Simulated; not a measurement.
# CsHgN3O6, a composed functional +U: a self-consistent calculation at fixed positions

Program: an electronic-structure code (development build), plane waves with its own PAW datasets. The cell matches entry 1010350 of the Crystallography Open Database, at 1.039 times its volume per atom.

## Input

Lengths are in Å, energies in eV and positions fractional. Keys for the starting density, mixing and convergence are left out.

```yaml
crystal:
  lattice:
    - [5.545961, 0.0, 0.0]
    - [0.0, 5.545961, 0.0]
    - [0.0, 0.0, 5.545961]
  atoms:
    - { symbol: Cs, position: [0.0, 0.0, 0.0] }
    - { symbol: Hg, position: [0.5, 0.5, 0.5] }
    - { symbol: "N", position: [0.0, 0.5, 0.5] }
    - { symbol: "N", position: [0.5, 0.0, 0.5] }
    - { symbol: "N", position: [0.5, 0.5, 0.0] }
    - { symbol: O, position: [0.0, 0.24, 0.5] }
    - { symbol: O, position: [0.0, 0.76, 0.5] }
    - { symbol: O, position: [0.5, 0.0, 0.24] }
    - { symbol: O, position: [0.5, 0.0, 0.76] }
    - { symbol: O, position: [0.24, 0.5, 0.0] }
    - { symbol: O, position: [0.76, 0.5, 0.0] }
kpoints:
  mp_grid: { grid: [3, 3, 3], shift: [0.0, 0.0, 0.0] }
magnetization:
  spin_polarized: false
scf:
  occupations: { method: gaussian, width: 0.1278 }
  lower_state_search: "off"
hamiltonian:
  pseudopotentials: { kind: paw }
  xc:
    exchange: { pbe: { weight: 1.0, kappa: 1.085, mu: 0.2064 } }
    correlation: { pbe: { weight: 1.0, beta: 0.0475 } }
  hubbard:
    projectors: all-electron-ortho-atomic
    sites: [{ species: Hg, l: d, u_eff: 4.77 }]
basis:
  ecutwfc: 420
```

## Result

- Free energy: -24026.7639 eV per cell, -2184.2513 eV per atom (its zero depends on the PAW datasets)
- Energy extrapolated to zero smearing: -24026.6896 eV per cell
- Valence electrons: 80
- k-points at the start of the run: 4
- Spin: not polarised

Electrons near each atom are the smooth valence density's integral over a sphere (radii in Å: Cs 1.40, Hg 1.40, N 1.02, O 0.95). The spheres may overlap, only waves up to 11 Å⁻¹ are summed, and the values aren't ionic charges.

| Atom | Electrons |
|---|---|
| Cs 1 | 6.72 |
| Hg 2 | 18.47 |
| N 3 | 4.89 |
| N 4 | 4.89 |
| N 5 | 4.89 |
| O 6 | 5.49 |
| O 7 | 5.49 |
| O 8 | 5.49 |
| O 9 | 5.49 |
| O 10 | 5.49 |
| O 11 | 5.49 |

Eigenvalues of the Hubbard occupation matrices (for one spin):

- Hg 2 5d: 0.99 0.99 1.00 1.00 1.00

Long-wave Fourier components of the smooth valence density, as its integral over the cell times exp(-iG·r), in electrons:

| h k l | d, Å | Re | Im |
|---|---|---|---|
| 0 0 1 | 5.546 | -14.5 | 0.00 |
| 0 1 0 | 5.546 | -14.5 | 0.00 |
| 1 0 0 | 5.546 | -14.5 | 0.00 |
| 0 1 1 | 3.922 | 5.99 | 0.00 |
| 0 1 -1 | 3.922 | 5.99 | 0.00 |
| 1 0 1 | 3.922 | 5.99 | 0.00 |
| 1 0 -1 | 3.922 | 5.99 | 0.00 |
| 1 1 0 | 3.922 | 5.99 | 0.00 |
| 1 -1 0 | 3.922 | 5.99 | 0.00 |
| 1 1 1 | 3.202 | -1.77 | 0.00 |
| 1 1 -1 | 3.202 | -1.77 | 0.00 |
| 1 -1 1 | 3.202 | -1.77 | 0.00 |
| 1 -1 -1 | 3.202 | -1.77 | 0.00 |
| 0 0 2 | 2.773 | 30.8 | 0.00 |

This state isn't known to be the ground state.
